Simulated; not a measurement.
# Zn16O15P, r2SCAN: a self-consistent calculation at fixed positions

Program: an electronic-structure code (development build), plane waves with its own PAW datasets. The cell is a crystal's, with a point defect. It was generated, and needn't be a real material.

## Input

Lengths are in Å, energies in eV and positions fractional. Keys for the starting density, mixing and convergence are left out.

```yaml
crystal:
  lattice:
    - [6.57794307, 0.0, 0.0]
    - [-3.28897154, 5.6966658, 0.0]
    - [0.0, 0.0, 10.62337806]
  atoms:
    - { symbol: Zn, position: [0.166666667, 0.833333333, 0.0] }
    - { symbol: Zn, position: [0.166666667, 0.833333333, 0.5] }
    - { symbol: Zn, position: [0.166666667, 0.333333333, 0.0] }
    - { symbol: Zn, position: [0.166666667, 0.333333333, 0.5] }
    - { symbol: Zn, position: [0.666666667, 0.833333333, 0.0] }
    - { symbol: Zn, position: [0.666666667, 0.833333333, 0.5] }
    - { symbol: Zn, position: [0.666666667, 0.333333333, 0.0] }
    - { symbol: Zn, position: [0.666666667, 0.333333333, 0.5] }
    - { symbol: Zn, position: [0.333333333, 0.666666667, 0.25] }
    - { symbol: Zn, position: [0.333333333, 0.666666667, 0.75] }
    - { symbol: Zn, position: [0.333333333, 0.166666667, 0.25] }
    - { symbol: Zn, position: [0.333333333, 0.166666667, 0.75] }
    - { symbol: Zn, position: [0.833333333, 0.666666667, 0.25] }
    - { symbol: Zn, position: [0.833333333, 0.666666667, 0.75] }
    - { symbol: Zn, position: [0.833333333, 0.166666667, 0.25] }
    - { symbol: Zn, position: [0.833333333, 0.166666667, 0.75] }
    - { symbol: O, position: [0.166666667, 0.833333333, 0.1895] }
    - { symbol: O, position: [0.166666667, 0.833333333, 0.6895] }
    - { symbol: O, position: [0.166666667, 0.333333333, 0.1895] }
    - { symbol: O, position: [0.166666667, 0.333333333, 0.6895] }
    - { symbol: O, position: [0.666666667, 0.833333333, 0.1895] }
    - { symbol: O, position: [0.666666667, 0.833333333, 0.6895] }
    - { symbol: O, position: [0.666666667, 0.333333333, 0.1895] }
    - { symbol: O, position: [0.666666667, 0.333333333, 0.6895] }
    - { symbol: O, position: [0.333333333, 0.666666667, 0.4395] }
    - { symbol: O, position: [0.333333333, 0.666666667, 0.9395] }
    - { symbol: O, position: [0.333333333, 0.166666667, 0.4395] }
    - { symbol: O, position: [0.333333333, 0.166666667, 0.9395] }
    - { symbol: O, position: [0.833333333, 0.666666667, 0.4395] }
    - { symbol: O, position: [0.833333333, 0.666666667, 0.9395] }
    - { symbol: O, position: [0.833333333, 0.166666667, 0.4395] }
    - { symbol: P, position: [0.833333333, 0.166666667, 0.9395], spin: 1.0 }
kpoints:
  mp_grid: { grid: [3, 3, 2], shift: [0.0, 0.0, 0.0] }
magnetization:
  spin_polarized: true
scf:
  occupations: { method: fermi_dirac }
hamiltonian:
  pseudopotentials: { kind: paw }
  xc: r2scan
basis:
  ecutwfc: 500
```

## Result

- Free energy: -62505.1354 eV per cell, -1953.2855 eV per atom (its zero depends on the PAW datasets)
- Energy extrapolated to zero smearing: -62505.0570 eV per cell
- Valence electrons: 287
- k-points at the start of the run: 6
- Spin: collinear, with every site's spin moment under 0.01 μB

Electrons near each atom are the smooth valence density's integral over a sphere (radii in Å: Zn 1.40, O 0.95, P 1.39). The spheres may overlap, only waves up to 11 Å⁻¹ are summed, and the values aren't ionic charges.

| Atom | Electrons |
|---|---|
| Zn 1 | 11.60 |
| Zn 2 | 11.61 |
| Zn 3 | 11.95 |
| Zn 4 | 11.61 |
| Zn 5 | 11.95 |
| Zn 6 | 11.61 |
| Zn 7 | 11.95 |
| Zn 8 | 11.61 |
| Zn 9 | 11.61 |
| Zn 10 | 11.60 |
| Zn 11 | 11.61 |
| Zn 12 | 11.60 |
| Zn 13 | 11.61 |
| Zn 14 | 11.60 |
| Zn 15 | 11.60 |
| Zn 16 | 11.96 |
| O 17 | 5.72 |
| O 18 | 5.72 |
| O 19 | 5.72 |
| O 20 | 5.72 |
| O 21 | 5.72 |
| O 22 | 5.72 |
| O 23 | 5.72 |
| O 24 | 5.72 |
| O 25 | 5.72 |
| O 26 | 5.71 |
| O 27 | 5.72 |
| O 28 | 5.71 |
| O 29 | 5.72 |
| O 30 | 5.71 |
| O 31 | 5.72 |
| P 32 | 5.86 |

Long-wave Fourier components of the smooth valence density, as its integral over the cell times exp(-iG·r), in electrons:

| h k l | d, Å | Re | Im |
|---|---|---|---|
| 0 0 1 | 10.623 | -1.16 | -0.45 |
| 0 1 0 | 5.697 | -0.80 | 1.44 |
| 1 0 0 | 5.697 | -0.80 | -1.44 |
| 1 -1 0 | 5.697 | 0.80 | -1.44 |
| 0 0 2 | 5.312 | -1.34 | -1.21 |
| 0 1 1 | 5.020 | -1.37 | 1.10 |
| 0 1 -1 | 5.020 | -0.20 | 1.79 |
| 1 0 1 | 5.020 | -0.20 | -1.79 |
| 1 0 -1 | 5.020 | -1.37 | -1.10 |
| 1 -1 1 | 5.020 | 1.37 | -1.10 |
| 1 -1 -1 | 5.020 | 0.20 | -1.79 |
| 0 1 2 | 3.885 | -2.03 | 0.61 |
| 0 1 -2 | 3.885 | 0.55 | 2.15 |
| 1 0 2 | 3.885 | 0.55 | -2.15 |

This state isn't known to be the ground state.
